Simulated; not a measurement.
# Te2Au2Na2Se, PBE: a self-consistent calculation at fixed positions

Program: an electronic-structure code (development build), plane waves with its own PAW datasets. The cell is a crystal's, with a point defect. It was generated, and needn't be a real material.

## Input

Lengths are in Å, energies in eV and positions fractional. Keys for the starting density, mixing and convergence are left out.

```yaml
crystal:
  lattice:
    - [4.697483, 0.00378, -0.00423]
    - [-2.345468, 4.043973, 0.000778]
    - [-0.007857, -0.002868, 8.686148]
  atoms:
    - { symbol: Te, position: [0.320409, 0.593944, 0.758763] }
    - { symbol: Te, position: [0.663989, 0.378717, 0.26507] }
    - { symbol: Au, position: [0.348916, 0.660007, 0.26083] }
    - { symbol: Au, position: [0.656233, 0.300667, 0.773633] }
    - { symbol: Na, position: [0.981729, 0.013617, 0.991722] }
    - { symbol: Na, position: [0.974456, 0.984172, 0.513595] }
    - { symbol: Se, position: [0.316513, 0.626626, 0.486878] }
kpoints:
  mp_grid: { grid: [5, 5, 2], shift: [0.0, 0.0, 0.0] }
magnetization:
  spin_polarized: false
scf:
  occupations: { method: fermi_dirac }
  lower_state_search: "off"
hamiltonian:
  pseudopotentials: { kind: paw }
  xc: pbe
basis:
  ecutwfc: 420
```

## Result

- Free energy: -48697.4674 eV per cell, -6956.7811 eV per atom (its zero depends on the PAW datasets)
- Energy extrapolated to zero smearing: -48697.4551 eV per cell
- Valence electrons: 104
- k-points at the start of the run: 26
- Spin: not polarised

Electrons near each atom are the smooth valence density's integral over a sphere (radii in Å: Te 1.40, Au 1.40, Na 1.40, Se 1.40). The spheres may overlap, only waves up to 11 Å⁻¹ are summed, and the values aren't ionic charges.

| Atom | Electrons |
|---|---|
| Te 1 | 14.31 |
| Te 2 | 14.29 |
| Au 3 | 18.56 |
| Au 4 | 17.92 |
| Na 5 | 8.20 |
| Na 6 | 8.43 |
| Se 7 | 16.36 |

Long-wave Fourier components of the smooth valence density, as its integral over the cell times exp(-iG·r), in electrons:

| h k l | d, Å | Re | Im |
|---|---|---|---|
| 0 0 1 | 8.686 | -14.3 | -0.22 |
| 0 0 2 | 4.343 | -24.8 | 11.6 |
| 1 0 0 | 4.065 | -18.0 | -9.76 |
| 1 -1 0 | 4.060 | -8.74 | 15.8 |
| 0 1 0 | 4.046 | -24.6 | 5.98 |
| 1 0 -1 | 3.685 | 8.73 | 9.12 |
| 1 -1 -1 | 3.680 | 1.03 | -10.1 |
| 1 0 1 | 3.679 | 0.63 | 14.6 |
| 1 -1 1 | 3.676 | 6.14 | -12.3 |
| 0 1 -1 | 3.668 | -2.67 | -15.2 |
| 0 1 1 | 3.667 | 20.0 | -8.13 |
| 1 0 -2 | 2.971 | 30.5 | -2.09 |
| 1 -1 -2 | 2.968 | 23.2 | 13.9 |
| 1 0 2 | 2.965 | 29.6 | -12.7 |

This state isn't known to be the ground state.
